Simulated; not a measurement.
# Sm2Co4, PBE: a self-consistent calculation at fixed positions

Program: an electronic-structure code (development build), plane waves with its own PAW datasets. The cell is a known structure type with other elements put in, at an estimated volume. It was generated, and needn't be a real material.

## Input

Lengths are in Å, energies in eV and positions fractional. Keys for the starting density, mixing and convergence are left out.

```yaml
crystal:
  lattice:
    - [0.0, 3.789534, 3.789534]
    - [3.789534, 0.0, 3.789534]
    - [3.789534, 3.789534, 0.0]
  atoms:
    - { symbol: Sm, position: [0.0, 0.0, 0.0] }
    - { symbol: Sm, position: [0.25, 0.25, 0.25] }
    - { symbol: Co, position: [0.625, 0.625, 0.625] }
    - { symbol: Co, position: [0.125, 0.625, 0.625] }
    - { symbol: Co, position: [0.625, 0.625, 0.125] }
    - { symbol: Co, position: [0.625, 0.125, 0.625] }
kpoints:
  mp_grid: { grid: [4, 4, 4], shift: [0.0, 0.0, 0.0] }
magnetization:
  spin_polarized: false
scf:
  occupations: { method: fermi_dirac }
  lower_state_search: "off"
hamiltonian:
  pseudopotentials: { kind: paw }
  xc: pbe
basis:
  ecutwfc: 420
```

## Result

- Free energy: -36984.6203 eV per cell, -6164.1034 eV per atom (its zero depends on the PAW datasets)
- Energy extrapolated to zero smearing: -36983.8007 eV per cell
- Valence electrons: 100
- k-points at the start of the run: 8
- Spin: not polarised

Electrons near each atom are the smooth valence density's integral over a sphere (radii in Å: Sm 1.40, Co 1.39). The spheres may overlap, only waves up to 11 Å⁻¹ are summed, and the values aren't ionic charges.

| Atom | Electrons |
|---|---|
| Sm 1 | 13.84 |
| Sm 2 | 13.84 |
| Co 3 | 16.48 |
| Co 4 | 16.48 |
| Co 5 | 16.48 |
| Co 6 | 16.48 |

Long-wave Fourier components of the smooth valence density, as its integral over the cell times exp(-iG·r), in electrons:

| h k l | d, Å | Re | Im |
|---|---|---|---|
| 0 0 1 | 4.376 | -9.13 | 9.13 |
| 0 1 0 | 4.376 | -9.13 | 9.13 |
| 1 0 0 | 4.376 | -9.13 | 9.13 |
| 1 1 1 | 4.376 | -9.13 | -9.13 |
| 0 1 -1 | 2.680 | 15.3 | 0.00 |
| 1 0 -1 | 2.680 | 15.3 | 0.00 |
| 1 1 2 | 2.680 | 15.3 | 0.00 |
| 1 2 1 | 2.680 | 15.3 | 0.00 |
| 1 -1 0 | 2.680 | 15.3 | 0.00 |
| 2 1 1 | 2.680 | 15.3 | 0.00 |
| 0 1 2 | 2.285 | 21.3 | 21.3 |
| 0 2 1 | 2.285 | 21.3 | 21.3 |
| 1 0 2 | 2.285 | 21.3 | 21.3 |
| 1 1 -1 | 2.285 | 21.3 | -21.3 |

This state isn't known to be the ground state.
